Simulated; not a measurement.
# Co2Br2Se2, r2SCANh: a self-consistent calculation at fixed positions

Program: an electronic-structure code (development build), plane waves with its own PAW datasets. The cell is a known structure type with other elements put in, at an estimated volume. It was generated, and needn't be a real material.

## Input

Lengths are in Å, energies in eV and positions fractional. Keys for the starting density, mixing and convergence are left out.

```yaml
crystal:
  lattice:
    - [5.117473, 0.0, 0.0]
    - [0.0, 6.15063, 0.0]
    - [-0.013076, 0.0, 3.745033]
  atoms:
    - { symbol: Co, position: [0.24824, 0.0, 0.2448], spin: -3.0 }
    - { symbol: Co, position: [0.75176, 0.5, 0.7552], spin: 3.0 }
    - { symbol: Br, position: [0.04766, 0.37149, 0.25547], spin: 0.0 }
    - { symbol: Br, position: [0.95234, 0.87149, 0.74453], spin: 0.0 }
    - { symbol: Se, position: [0.44104, 0.62236, 0.24239], spin: 0.0 }
    - { symbol: Se, position: [0.55896, 0.12236, 0.75761], spin: 0.0 }
kpoints:
  mp_grid: { grid: [2, 2, 3], shift: [0, 0, 0] }
magnetization:
  spin_polarized: true
scf:
  occupations: { method: fermi_dirac }
hamiltonian:
  pseudopotentials: { kind: paw }
  xc: r2scanh
basis:
  ecutwfc: 500
```

## Result

The hybrid ran on the mesh above. Its free energy and density were then corrected to a 4×3×5 mesh, by adding the change that an r2SCAN run showed between the two meshes.

- Free energy: -26802.2438 eV per cell, -4467.0406 eV per atom (its zero depends on the PAW datasets)
- Valence electrons: 80
- k-points at the start of the run: 8
- Spin: collinear
- Total spin moment of the cell: about 0.0 μB

Electrons near each atom are the smooth valence density's integral over a sphere (radii in Å: Co 1.39, Br 1.40, Se 1.40). The spheres may overlap, only waves up to 11 Å⁻¹ are summed, and the values aren't ionic charges. The spin moments are the program's own, from other spheres that don't overlap.

| Atom | Electrons | Spin moment, μB |
|---|---|---|
| Co 1 | 16.39 | -1.98 |
| Co 2 | 16.39 | 1.98 |
| Br 3 | 6.20 | -0.01 |
| Br 4 | 6.20 | 0.01 |
| Se 5 | 15.00 | -0.07 |
| Se 6 | 15.00 | 0.07 |

Long-wave Fourier components of the smooth valence density, as its integral over the cell times exp(-iG·r), in electrons:

| h k l | d, Å | Re | Im |
|---|---|---|---|
| 1 0 0 | 5.117 | -15.7 | 0.00 |
| 1 1 0 | 3.934 | 4.66 | -20.0 |
| 1 -1 0 | 3.934 | -4.66 | -20.0 |
| 0 0 1 | 3.745 | 1.82 | 0.00 |
| 0 1 1 | 3.199 | 11.1 | -5.44 |
| 0 1 -1 | 3.199 | -11.1 | 5.44 |
| 0 2 0 | 3.075 | 25.9 | -16.2 |
| 1 0 -1 | 3.027 | 33.6 | 0.00 |
| 1 0 1 | 3.017 | -35.8 | 0.00 |
| 1 1 -1 | 2.716 | 16.5 | 10.2 |
| 1 -1 -1 | 2.716 | -16.5 | 10.2 |
| 1 1 1 | 2.709 | -15.8 | -11.3 |
| 1 -1 1 | 2.709 | 15.8 | -11.3 |
| 1 2 0 | 2.636 | -0.62 | 22.7 |

This state isn't known to be the ground state.
